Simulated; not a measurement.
# Ru6S6Zn4, r2SCAN: a self-consistent calculation at fixed positions

Program: an electronic-structure code (development build), plane waves with its own PAW datasets. The cell is a known structure type with other elements put in, at an estimated volume. It was generated, and needn't be a real material.

## Input

Lengths are in Å, energies in eV and positions fractional. Keys for the starting density, mixing and convergence are left out.

```yaml
crystal:
  lattice:
    - [0.0, 3.66050276, 0.0]
    - [3.66050276, 0.0, 0.0]
    - [1.83025138, 1.83025138, -19.04643195]
  atoms:
    - { symbol: Ru, position: [0.05699, 0.05699, 0.88602] }
    - { symbol: Ru, position: [0.94301, 0.94301, 0.11398] }
    - { symbol: Ru, position: [0.20865, 0.20865, 0.5827] }
    - { symbol: Ru, position: [0.79135, 0.79135, 0.4173] }
    - { symbol: Ru, position: [0.38245, 0.38245, 0.2351] }
    - { symbol: Ru, position: [0.61755, 0.61755, 0.7649] }
    - { symbol: S, position: [0.14595, 0.14595, 0.7081] }
    - { symbol: S, position: [0.85405, 0.85405, 0.2919] }
    - { symbol: S, position: [0.287, 0.287, 0.426] }
    - { symbol: S, position: [0.713, 0.713, 0.574] }
    - { symbol: S, position: [0.47748, 0.47748, 0.04504] }
    - { symbol: S, position: [0.52252, 0.52252, 0.95496] }
    - { symbol: Zn, position: [0.5852, 0.0852, 0.8296] }
    - { symbol: Zn, position: [0.0852, 0.5852, 0.8296] }
    - { symbol: Zn, position: [0.4148, 0.9148, 0.1704] }
    - { symbol: Zn, position: [0.9148, 0.4148, 0.1704] }
kpoints:
  mp_grid: { grid: [5, 5, 1], shift: [0.5, 0.5, 0.5] }
magnetization:
  spin_polarized: false
scf:
  occupations: { method: fermi_dirac }
  lower_state_search: "off"
hamiltonian:
  pseudopotentials: { kind: paw }
  xc: r2scan
basis:
  ecutwfc: 500
```

## Result

- Free energy: -54062.5703 eV per cell, -3378.9106 eV per atom (its zero depends on the PAW datasets)
- Energy extrapolated to zero smearing: -54062.3134 eV per cell
- Valence electrons: 180
- k-points at the start of the run: 9
- Spin: not polarised

Electrons near each atom are the smooth valence density's integral over a sphere (radii in Å: Ru 1.40, S 1.32, Zn 1.40). The spheres may overlap, only waves up to 11 Å⁻¹ are summed, and the values aren't ionic charges.

| Atom | Electrons |
|---|---|
| Ru 1 | 15.98 |
| Ru 2 | 15.98 |
| Ru 3 | 14.77 |
| Ru 4 | 14.77 |
| Ru 5 | 15.60 |
| Ru 6 | 15.60 |
| S 7 | 5.23 |
| S 8 | 5.23 |
| S 9 | 5.24 |
| S 10 | 5.24 |
| S 11 | 5.95 |
| S 12 | 5.95 |
| Zn 13 | 13.12 |
| Zn 14 | 13.12 |
| Zn 15 | 13.12 |
| Zn 16 | 13.12 |

Long-wave Fourier components of the smooth valence density, as its integral over the cell times exp(-iG·r), in electrons:

| h k l | d, Å | Re | Im |
|---|---|---|---|
| 0 0 1 | 19.046 | 19.8 | 0.00 |
| 0 0 2 | 9.523 | -28.8 | 0.00 |
| 0 0 3 | 6.349 | -55.5 | 0.00 |
| 0 0 4 | 4.762 | -25.2 | 0.00 |
| 0 0 5 | 3.809 | 31.1 | 0.00 |
| 0 1 0 | 3.644 | 6.10 | 0.00 |
| 0 1 1 | 3.644 | 6.10 | 0.00 |
| 1 0 0 | 3.644 | 6.10 | 0.00 |
| 1 0 1 | 3.644 | 6.10 | 0.00 |
| 0 1 2 | 3.517 | 0.62 | 0.00 |
| 0 1 -1 | 3.517 | 0.62 | 0.00 |
| 1 0 2 | 3.517 | 0.62 | 0.00 |
| 1 0 -1 | 3.517 | 0.62 | 0.00 |
| 0 1 3 | 3.299 | 22.5 | 0.00 |

This state isn't known to be the ground state.
